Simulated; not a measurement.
# Tl6Sn2Ni4, a composed functional: a self-consistent calculation at fixed positions

Program: an electronic-structure code (development build), plane waves with its own PAW datasets. The cell is a stack of two films. It was generated, and needn't be a real material.

## Input

Lengths are in Å, energies in eV and positions fractional. Keys for the starting density, mixing and convergence are left out.

```yaml
crystal:
  lattice:
    - [4.489948, 0.035959, -0.067848]
    - [2.276115, 3.950724, 0.059607]
    - [-0.287615, 0.457826, 18.691237]
  atoms:
    - { symbol: Tl, position: [0.615413, 0.221074, 0.142661] }
    - { symbol: Tl, position: [0.92545, 0.538612, 0.336864] }
    - { symbol: Sn, position: [0.968077, 0.53236, 0.044456] }
    - { symbol: Sn, position: [0.307182, 0.871961, 0.243415] }
    - { symbol: Tl, position: [0.456703, 0.739465, 0.431778] }
    - { symbol: Tl, position: [0.449342, 0.735063, 0.722882] }
    - { symbol: Tl, position: [0.077864, 0.427273, 0.569994] }
    - { symbol: Tl, position: [0.091249, 0.409621, 0.86659] }
    - { symbol: Ni, position: [0.783761, 0.068001, 0.642752] }
    - { symbol: Ni, position: [0.715844, 0.06774, 0.942006] }
    - { symbol: Ni, position: [0.754845, 0.069527, 0.495585] }
    - { symbol: Ni, position: [0.720976, 0.08263, 0.801235] }
kpoints:
  mp_grid: { grid: [5, 5, 1], shift: [0.0, 0.5, 0.5] }
magnetization:
  spin_polarized: false
scf:
  occupations: { method: fermi_dirac, width: 0.0177 }
  lower_state_search: "off"
hamiltonian:
  pseudopotentials: { kind: paw }
  xc: { exchange: { slater: 0.15, rpbe: 0.85 }, correlation: pbe }
basis:
  ecutwfc: 420
```

## Result

- Free energy: -103701.2528 eV per cell, -8641.7711 eV per atom (its zero depends on the PAW datasets)
- Energy extrapolated to zero smearing: -103701.2457 eV per cell
- Valence electrons: 178
- k-points at the start of the run: 13
- Spin: not polarised

Electrons near each atom are the smooth valence density's integral over a sphere (radii in Å: Tl 1.40, Sn 1.40, Ni 1.38). The spheres may overlap, only waves up to 11 Å⁻¹ are summed, and the values aren't ionic charges.

| Atom | Electrons |
|---|---|
| Tl 1 | 11.25 |
| Tl 2 | 11.35 |
| Sn 3 | 12.03 |
| Sn 4 | 12.11 |
| Tl 5 | 11.34 |
| Tl 6 | 11.18 |
| Tl 7 | 11.20 |
| Tl 8 | 11.23 |
| Ni 9 | 17.14 |
| Ni 10 | 17.14 |
| Ni 11 | 17.21 |
| Ni 12 | 17.22 |

Long-wave Fourier components of the smooth valence density, as its integral over the cell times exp(-iG·r), in electrons:

| h k l | d, Å | Re | Im |
|---|---|---|---|
| 0 0 1 | 18.668 | -8.29 | 20.5 |
| 0 0 2 | 9.334 | 5.40 | 4.75 |
| 0 0 3 | 6.223 | -9.43 | 5.72 |
| 0 0 4 | 4.667 | 3.52 | 1.59 |
| 0 1 0 | 3.929 | 28.2 | -15.0 |
| 1 1 0 | 3.926 | 3.34 | 35.5 |
| 0 1 1 | 3.883 | 10.9 | 9.11 |
| 1 0 0 | 3.869 | 3.37 | 47.9 |
| 1 1 -1 | 3.844 | 17.1 | 4.04 |
| 1 1 1 | 3.840 | -39.2 | 18.0 |
| 1 0 -1 | 3.827 | 25.8 | -1.67 |
| 0 1 -1 | 3.808 | -22.7 | -31.0 |
| 1 0 1 | 3.751 | -22.6 | 2.19 |
| 0 0 5 | 3.734 | -2.93 | -7.52 |

This state isn't known to be the ground state.
